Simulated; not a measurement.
# IrS2Rb, PBE: a self-consistent calculation at fixed positions

Program: an electronic-structure code (development build), plane waves with its own PAW datasets. The cell is a known structure type with other elements put in, then strained and with its atoms displaced. It was generated, and needn't be a real material.

## Input

Lengths are in Å, energies in eV and positions fractional. Keys for the starting density, mixing and convergence are left out.

```yaml
crystal:
  lattice:
    - [2.019556, 3.407454, 0.022375]
    - [-1.914214, 3.346635, -0.064077]
    - [0.124033, -2.295684, 7.488221]
  atoms:
    - { symbol: Ir, position: [0.498309, 0.520003, 0.501182] }
    - { symbol: S, position: [0.197469, 0.270502, 0.70348] }
    - { symbol: S, position: [0.74348, 0.760563, 0.277386] }
    - { symbol: Rb, position: [0.985398, 0.983351, 0.973109] }
kpoints:
  mp_grid: { grid: [5, 6, 3], shift: [0.5, 0.0, 0.0] }
magnetization:
  spin_polarized: false
scf:
  occupations: { method: gaussian, width: 0.0337 }
  lower_state_search: "off"
hamiltonian:
  pseudopotentials: { kind: paw }
  xc: pbe
basis:
  ecutwfc: 420
```

## Result

- Free energy: -17006.6879 eV per cell, -4251.6720 eV per atom (its zero depends on the PAW datasets)
- Energy extrapolated to zero smearing: -17006.6879 eV per cell
- Valence electrons: 38
- k-points at the start of the run: 46
- Spin: not polarised

Electrons near each atom are the smooth valence density's integral over a sphere (radii in Å: Ir 1.40, S 1.32, Rb 1.40). The spheres may overlap, only waves up to 11 Å⁻¹ are summed, and the values aren't ionic charges.

| Atom | Electrons |
|---|---|
| Ir 1 | 15.38 |
| S 2 | 5.18 |
| S 3 | 5.10 |
| Rb 4 | 7.53 |

Long-wave Fourier components of the smooth valence density, as its integral over the cell times exp(-iG·r), in electrons:

| h k l | d, Å | Re | Im |
|---|---|---|---|
| 0 0 1 | 7.468 | -10.4 | 1.24 |
| 0 0 2 | 3.734 | 10.4 | 0.79 |
| 1 0 0 | 3.420 | -5.33 | 0.49 |
| 1 1 -1 | 3.344 | -5.33 | 1.31 |
| 0 1 0 | 3.293 | -6.21 | 1.85 |
| 1 0 -1 | 3.263 | 9.39 | -0.91 |
| 0 1 -1 | 3.249 | 9.50 | -0.65 |
| 1 1 0 | 3.220 | 9.15 | -0.85 |
| 1 0 1 | 2.976 | 18.4 | 2.22 |
| 1 1 -2 | 2.908 | 18.1 | -1.66 |
| 0 1 1 | 2.822 | 17.3 | -0.39 |
| 0 1 -2 | 2.741 | -3.42 | -0.29 |
| 1 0 -2 | 2.690 | -4.12 | -1.00 |
| 1 1 1 | 2.679 | -4.07 | 2.55 |

This state isn't known to be the ground state.
